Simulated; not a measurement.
# Mn2I6Rb2, PBE: a self-consistent calculation at fixed positions

Program: an electronic-structure code (development build), plane waves with its own PAW datasets. The cell is a known structure type with other elements put in, then strained and with its atoms displaced. It was generated, and needn't be a real material.

## Input

Lengths are in Å, energies in eV and positions fractional. Keys for the starting density, mixing and convergence are left out.

```yaml
crystal:
  lattice:
    - [4.041751, 7.066276, 0.079058]
    - [-3.977997, 7.029468, 0.24126]
    - [-0.136241, 0.155336, 6.93164]
  atoms:
    - { symbol: Mn, position: [0.001644, 0.998468, 0.99515] }
    - { symbol: Mn, position: [0.024152, 0.989302, 0.495415] }
    - { symbol: I, position: [0.16287, 0.146176, 0.239425] }
    - { symbol: I, position: [0.852164, 0.334219, 0.731208] }
    - { symbol: I, position: [0.675435, 0.168302, 0.248159] }
    - { symbol: I, position: [0.823717, 0.846879, 0.756139] }
    - { symbol: I, position: [0.149325, 0.645048, 0.245196] }
    - { symbol: I, position: [0.322903, 0.857449, 0.757615] }
    - { symbol: Rb, position: [0.323687, 0.312646, 0.723949] }
    - { symbol: Rb, position: [0.657274, 0.671436, 0.252644] }
kpoints:
  mp_grid: { grid: [3, 3, 3], shift: [0.0, 0.0, 0.5] }
magnetization:
  spin_polarized: false
scf:
  occupations: { method: fermi_dirac }
  lower_state_search: "off"
hamiltonian:
  pseudopotentials: { kind: paw }
  xc: pbe
basis:
  ecutwfc: 420
```

## Result

- Free energy: -59413.5157 eV per cell, -5941.3516 eV per atom (its zero depends on the PAW datasets)
- Energy extrapolated to zero smearing: -59413.2927 eV per cell
- Valence electrons: 150
- k-points at the start of the run: 14
- Spin: not polarised

Electrons near each atom are the smooth valence density's integral over a sphere (radii in Å: Mn 1.40, I 1.40, Rb 1.40). The spheres may overlap, only waves up to 11 Å⁻¹ are summed, and the values aren't ionic charges.

| Atom | Electrons |
|---|---|
| Mn 1 | 14.02 |
| Mn 2 | 14.01 |
| I 3 | 15.11 |
| I 4 | 15.07 |
| I 5 | 15.08 |
| I 6 | 15.08 |
| I 7 | 15.07 |
| I 8 | 15.11 |
| Rb 9 | 7.43 |
| Rb 10 | 7.42 |

Long-wave Fourier components of the smooth valence density, as its integral over the cell times exp(-iG·r), in electrons:

| h k l | d, Å | Re | Im |
|---|---|---|---|
| 1 1 0 | 7.042 | 31.5 | -3.39 |
| 1 0 0 | 6.997 | 39.4 | -2.17 |
| 0 1 0 | 6.935 | 39.2 | -1.35 |
| 0 0 1 | 6.922 | -0.17 | -0.17 |
| 1 1 1 | 5.053 | 14.6 | -1.60 |
| 0 1 1 | 5.045 | -8.39 | 5.54 |
| 1 0 -1 | 4.952 | 10.8 | 0.34 |
| 1 0 1 | 4.891 | -10.2 | 0.21 |
| 1 1 -1 | 4.828 | -14.3 | 4.40 |
| 0 1 -1 | 4.765 | 13.0 | -1.56 |
| 2 1 0 | 4.070 | 8.56 | -0.67 |
| 1 2 0 | 4.033 | 10.8 | -7.39 |
| 1 -1 0 | 4.007 | 9.76 | -2.64 |
| 1 2 1 | 3.578 | -10.4 | -2.24 |

This state isn't known to be the ground state.
